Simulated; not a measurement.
# Tl4Y2, a composed functional: a self-consistent calculation at fixed positions

Program: an electronic-structure code (development build), plane waves with its own PAW datasets. The cell is a known structure type with other elements put in, at an estimated volume. It was generated, and needn't be a real material.

## Input

Lengths are in Å, energies in eV and positions fractional. Keys for the starting density, mixing and convergence are left out.

```yaml
crystal:
  lattice:
    - [4.905177, 0.0, 0.0]
    - [-2.452588, 4.24801, 0.0]
    - [0.0, 0.0, 7.758655]
  atoms:
    - { symbol: Tl, position: [0.3333, 0.6667, 0.456] }
    - { symbol: Tl, position: [0.6666, 0.3333, 0.956] }
    - { symbol: Tl, position: [0.3333, 0.6667, 0.044] }
    - { symbol: Tl, position: [0.6667, 0.3334, 0.544] }
    - { symbol: "Y", position: [0.0, 0.0, 0.25] }
    - { symbol: "Y", position: [0.0, 0.0, 0.75] }
kpoints:
  mp_grid: { grid: [3, 3, 1], shift: [0, 0, 0] }
magnetization:
  spin_polarized: false
scf:
  occupations: { method: methfessel_paxton, width: 0.1023 }
hamiltonian:
  pseudopotentials: { kind: paw }
  xc: { exchange: pbesol, correlation: pbesol, exx: { coeff: 0.2 } }
basis:
  ecutwfc: 420
```

## Result

The hybrid ran on the mesh above. Its free energy and density were then corrected to a 4×4×3 mesh, by adding the change that a PBEsol run showed between the two meshes.

- Free energy: -52935.5688 eV per cell, -8822.5948 eV per atom (its zero depends on the PAW datasets)
- Valence electrons: 74
- k-points at the start of the run: 4
- Spin: not polarised

Electrons near each atom are the smooth valence density's integral over a sphere (radii in Å: Tl 1.40, Y 1.40). The spheres may overlap, only waves up to 11 Å⁻¹ are summed, and the values aren't ionic charges.

| Atom | Electrons |
|---|---|
| Tl 1 | 11.44 |
| Tl 2 | 11.44 |
| Tl 3 | 11.44 |
| Tl 4 | 11.44 |
| Y 5 | 8.74 |
| Y 6 | 8.74 |

Long-wave Fourier components of the smooth valence density, as its integral over the cell times exp(-iG·r), in electrons:

| h k l | d, Å | Re | Im |
|---|---|---|---|
| 0 1 0 | 4.248 | -4.22 | 0.00 |
| 1 0 0 | 4.248 | -4.22 | 0.00 |
| 1 -1 0 | 4.248 | -4.27 | -0.01 |
| 0 0 2 | 3.879 | 16.5 | 0.00 |
| 0 1 1 | 3.726 | 8.01 | 0.00 |
| 0 1 -1 | 3.726 | -8.01 | 0.00 |
| 1 0 1 | 3.726 | -8.01 | 0.00 |
| 1 0 -1 | 3.726 | 8.01 | 0.00 |
| 1 -1 1 | 3.726 | 7.97 | 0.00 |
| 1 -1 -1 | 3.726 | -7.97 | 0.00 |
| 0 1 2 | 2.865 | -20.8 | 0.00 |
| 0 1 -2 | 2.865 | -20.8 | 0.00 |
| 1 0 2 | 2.865 | -20.8 | 0.00 |
| 1 0 -2 | 2.865 | -20.8 | 0.00 |

This state isn't known to be the ground state.
